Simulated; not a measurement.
# Si2YNi2, PBE: a self-consistent calculation at fixed positions

Program: an electronic-structure code (development build), plane waves with its own PAW datasets. The cell is a known structure type with other elements put in, then strained and with its atoms displaced. It was generated, and needn't be a real material.

## Input

Lengths are in Å, energies in eV and positions fractional. Keys for the starting density, mixing and convergence are left out.

```yaml
crystal:
  lattice:
    - [0.000718, 3.938103, -0.002317]
    - [3.943831, 0.000718, 0.00179]
    - [1.970035, 1.97231, -4.943167]
  atoms:
    - { symbol: Si, position: [0.379911, 0.36941, 0.237808] }
    - { symbol: Si, position: [0.610427, 0.636001, 0.777601] }
    - { symbol: "Y", position: [0.0054, 0.005616, 0.996912] }
    - { symbol: Ni, position: [0.754231, 0.260301, 0.488728] }
    - { symbol: Ni, position: [0.250457, 0.735797, 0.495997] }
kpoints:
  mp_grid: { grid: [5, 5, 4], shift: [0.5, 0.5, 0.5] }
magnetization:
  spin_polarized: false
scf:
  occupations: { method: fermi_dirac }
  lower_state_search: "off"
hamiltonian:
  pseudopotentials: { kind: paw }
  xc: pbe
basis:
  ecutwfc: 420
```

## Result

- Free energy: -16803.8152 eV per cell, -3360.7630 eV per atom (its zero depends on the PAW datasets)
- Energy extrapolated to zero smearing: -16803.7563 eV per cell
- Valence electrons: 55
- k-points at the start of the run: 50
- Spin: not polarised

Electrons near each atom are the smooth valence density's integral over a sphere (radii in Å: Si 1.40, Y 1.40, Ni 1.38). The spheres may overlap, only waves up to 11 Å⁻¹ are summed, and the values aren't ionic charges.

| Atom | Electrons |
|---|---|
| Si 1 | 3.78 |
| Si 2 | 3.69 |
| Y 3 | 8.95 |
| Ni 4 | 17.81 |
| Ni 5 | 17.80 |

Long-wave Fourier components of the smooth valence density, as its integral over the cell times exp(-iG·r), in electrons:

| h k l | d, Å | Re | Im |
|---|---|---|---|
| 0 0 1 | 4.943 | -23.5 | -1.43 |
| 0 1 0 | 3.664 | 1.85 | -0.22 |
| 0 1 1 | 3.662 | 5.21 | 0.18 |
| 1 0 1 | 3.660 | 4.17 | -0.04 |
| 1 0 0 | 3.657 | 4.20 | -0.31 |
| 1 1 1 | 2.787 | -19.7 | -1.50 |
| 1 -1 0 | 2.786 | -19.7 | 0.81 |
| 0 1 -1 | 2.530 | 7.40 | -0.30 |
| 1 0 2 | 2.529 | 3.96 | -0.09 |
| 0 1 2 | 2.528 | 3.91 | -0.13 |
| 1 0 -1 | 2.526 | 3.93 | -0.12 |
| 0 0 2 | 2.471 | 27.3 | 2.62 |
| 1 -1 1 | 2.429 | 28.0 | 0.58 |
| 1 1 2 | 2.428 | 28.2 | 2.12 |

This state isn't known to be the ground state.
